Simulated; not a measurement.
# O4Na4H4, a composed functional: a self-consistent calculation at fixed positions

Program: an electronic-structure code (development build), plane waves with its own PAW datasets. The cell is a slab in vacuum. It was generated, and needn't be a real material.

## Input

Lengths are in Å, energies in eV and positions fractional. Keys for the starting density, mixing and convergence are left out.

```yaml
crystal:
  lattice:
    - [3.311758, 0.0, 0.0]
    - [0.24432, -7.466252, 0.0]
    - [0.0, 0.0, 15.547179]
  atoms:
    - { symbol: O, position: [0.245668, 0.15248, 0.047702] }
    - { symbol: O, position: [0.280963, 0.837539, 0.216073] }
    - { symbol: O, position: [0.751831, 0.564128, 0.121871] }
    - { symbol: O, position: [0.763875, 0.250981, 0.289529] }
    - { symbol: Na, position: [0.287656, 0.739133, 0.060604] }
    - { symbol: Na, position: [0.277852, 0.421271, 0.233274] }
    - { symbol: Na, position: [0.787299, 0.967081, 0.117127] }
    - { symbol: Na, position: [0.782552, 0.669004, 0.277235] }
    - { symbol: H, position: [0.266451, 0.172307, 0.116744] }
    - { symbol: H, position: [0.286687, 0.873836, 0.291864] }
    - { symbol: H, position: [0.745228, 0.537932, 0.046809] }
    - { symbol: H, position: [0.763034, 0.229581, 0.220851] }
kpoints:
  mp_grid: { grid: [5, 3, 1], shift: [0.5, 0.0, 0.0] }
magnetization:
  spin_polarized: false
scf:
  occupations: { method: fermi_dirac }
  lower_state_search: "off"
hamiltonian:
  pseudopotentials: { kind: paw }
  xc: { exchange: { pbe: 0.67, rpbe: 0.33 }, correlation: pbesol }
basis:
  ecutwfc: 420
```

## Result

- Free energy: -8296.0775 eV per cell, -691.3398 eV per atom (its zero depends on the PAW datasets)
- Energy extrapolated to zero smearing: -8296.0712 eV per cell
- Valence electrons: 64
- k-points at the start of the run: 8
- Spin: not polarised

Electrons near each atom are the smooth valence density's integral over a sphere (radii in Å: O 0.95, Na 1.40, H 0.66). The spheres may overlap, only waves up to 11 Å⁻¹ are summed, and the values aren't ionic charges.

| Atom | Electrons |
|---|---|
| O 1 | 5.59 |
| O 2 | 5.60 |
| O 3 | 5.60 |
| O 4 | 5.63 |
| Na 5 | 8.39 |
| Na 6 | 8.45 |
| Na 7 | 8.39 |
| Na 8 | 8.38 |
| H 9 | 0.84 |
| H 10 | 0.66 |
| H 11 | 0.69 |
| H 12 | 0.85 |

Long-wave Fourier components of the smooth valence density, as its integral over the cell times exp(-iG·r), in electrons:

| h k l | d, Å | Re | Im |
|---|---|---|---|
| 0 0 1 | 15.547 | 25.6 | -47.1 |
| 0 0 2 | 7.774 | -15.5 | -23.3 |
| 0 1 0 | 7.466 | -2.33 | 8.58 |
| 0 1 1 | 6.730 | 10.6 | 11.0 |
| 0 1 -1 | 6.730 | -1.19 | 1.07 |
| 0 1 2 | 5.385 | 16.9 | -4.61 |
| 0 1 -2 | 5.385 | 2.01 | 4.54 |
| 0 0 3 | 5.182 | 0.36 | 0.86 |
| 0 1 3 | 4.257 | 2.97 | -13.9 |
| 0 1 -3 | 4.257 | -4.90 | 7.27 |
| 0 0 4 | 3.887 | 8.96 | -17.1 |
| 0 2 0 | 3.733 | -6.41 | -2.42 |
| 0 2 1 | 3.630 | 3.30 | -0.28 |
| 0 2 -1 | 3.630 | -0.89 | -8.24 |

This state isn't known to be the ground state.
